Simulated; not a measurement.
# La, PBE0: a self-consistent calculation at fixed positions

Program: an electronic-structure code (development build), plane waves with its own PAW datasets. The cell is a known structure type with other elements put in, at an estimated volume. It was generated, and needn't be a real material.

## Input

Lengths are in Å, energies in eV and positions fractional. Keys for the starting density, mixing and convergence are left out.

```yaml
crystal:
  lattice:
    - [-2.36483, 2.36483, 2.36483]
    - [2.36483, -2.36483, 2.36483]
    - [2.36483, 2.36483, -2.36483]
  atoms:
    - { symbol: La, position: [0.0, 0.0, 0.0] }
kpoints:
  mp_grid: { grid: [3, 3, 3], shift: [0, 0, 0] }
magnetization:
  spin_polarized: false
scf:
  occupations: { method: fermi_dirac }
hamiltonian:
  pseudopotentials: { kind: paw }
  xc: pbe0
basis:
  ecutwfc: 420
```

## Result

The hybrid ran on the mesh above. Its free energy and density were then corrected to a 5×5×5 mesh, by adding the change that a PBE run showed between the two meshes.

- Free energy: -6252.9215 eV per cell, -6252.9215 eV per atom (its zero depends on the PAW datasets)
- Valence electrons: 11
- k-points at the start of the run: 4
- Spin: not polarised

Electrons near each atom are the smooth valence density's integral over a sphere (radii in Å: La 1.40). The spheres may overlap, only waves up to 11 Å⁻¹ are summed, and the values aren't ionic charges.

| Atom | Electrons |
|---|---|
| La 1 | 8.03 |

Long-wave Fourier components of the smooth valence density, as its integral over the cell times exp(-iG·r), in electrons:

| h k l | d, Å | Re | Im |
|---|---|---|---|
| 0 0 1 | 3.344 | 4.56 | 0.00 |
| 0 1 0 | 3.344 | 4.56 | 0.00 |
| 0 1 -1 | 3.344 | 4.56 | 0.00 |
| 1 0 0 | 3.344 | 4.56 | 0.00 |
| 1 0 -1 | 3.344 | 4.56 | 0.00 |
| 1 -1 0 | 3.344 | 4.56 | 0.00 |
| 1 1 -1 | 2.365 | 2.55 | 0.00 |
| 1 -1 1 | 2.365 | 2.55 | 0.00 |
| 1 -1 -1 | 2.365 | 2.55 | 0.00 |
| 0 1 1 | 1.931 | 1.25 | 0.00 |
| 0 1 -2 | 1.931 | 1.25 | 0.00 |
| 0 2 -1 | 1.931 | 1.25 | 0.00 |
| 1 0 1 | 1.931 | 1.25 | 0.00 |
| 1 0 -2 | 1.931 | 1.25 | 0.00 |

A later search on this cell and these settings reached a state 44 meV per atom lower, so the state above isn't the ground state.
